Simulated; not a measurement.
# BiN2Th2, PBE: a self-consistent calculation at fixed positions

Program: an electronic-structure code (development build), plane waves with its own PAW datasets. The cell is disordered. It was generated, and needn't be a real material.

## Input

Lengths are in Å, energies in eV and positions fractional. Keys for the starting density, mixing and convergence are left out.

```yaml
crystal:
  lattice:
    - [5.399058, -0.147059, -0.3462]
    - [-0.019253, 5.564337, -0.387182]
    - [0.769673, -0.464865, 4.193139]
  atoms:
    - { symbol: Bi, position: [0.389723, 0.481194, 0.002807] }
    - { symbol: "N", position: [0.852399, 0.661513, 0.195547] }
    - { symbol: "N", position: [0.964791, 0.484385, 0.770359] }
    - { symbol: Th, position: [0.257787, 0.903232, 0.622688] }
    - { symbol: Th, position: [0.80026, 0.176046, 0.255513] }
kpoints:
  mp_grid: { grid: [4, 4, 4], shift: [0.5, 0.0, 0.5] }
magnetization:
  spin_polarized: false
scf:
  occupations: { method: fermi_dirac }
  lower_state_search: "off"
hamiltonian:
  pseudopotentials: { kind: paw }
  xc: pbe
basis:
  ecutwfc: 420
```

## Result

- Free energy: -39628.6908 eV per cell, -7925.7382 eV per atom (its zero depends on the PAW datasets)
- Energy extrapolated to zero smearing: -39628.6055 eV per cell
- Valence electrons: 49
- k-points at the start of the run: 32
- Spin: not polarised

Electrons near each atom are the smooth valence density's integral over a sphere (radii in Å: Bi 1.40, N 1.02, Th 1.40). The spheres may overlap, only waves up to 11 Å⁻¹ are summed, and the values aren't ionic charges.

| Atom | Electrons |
|---|---|
| Bi 1 | 12.87 |
| N 2 | 4.41 |
| N 3 | 4.43 |
| Th 4 | 8.47 |
| Th 5 | 8.45 |

Long-wave Fourier components of the smooth valence density, as the integral over the cell of the density times exp(-iG·r), in electrons:

| h k l | d, Å | Re | Im |
|---|---|---|---|
| 0 1 0 | 5.490 | -8.44 | -0.67 |
| 1 0 0 | 5.373 | -0.07 | -3.45 |
| 0 0 1 | 4.192 | 7.58 | -1.92 |
| 1 -1 0 | 3.850 | -1.70 | 0.69 |
| 1 1 0 | 3.830 | 7.73 | 2.31 |
| 0 1 -1 | 3.654 | -10.3 | -1.04 |
| 1 0 1 | 3.510 | 4.28 | -1.51 |
| 1 -1 1 | 3.181 | 11.7 | 2.15 |
| 1 0 -1 | 3.133 | -13.7 | -1.64 |
| 0 1 1 | 3.082 | -13.4 | -2.64 |
| 1 1 -1 | 2.884 | -1.53 | 9.69 |
| 1 1 1 | 2.775 | 5.96 | 4.98 |
| 0 2 0 | 2.745 | 7.68 | -0.10 |
| 2 0 0 | 2.687 | -2.20 | 13.1 |

This state isn't known to be the ground state.
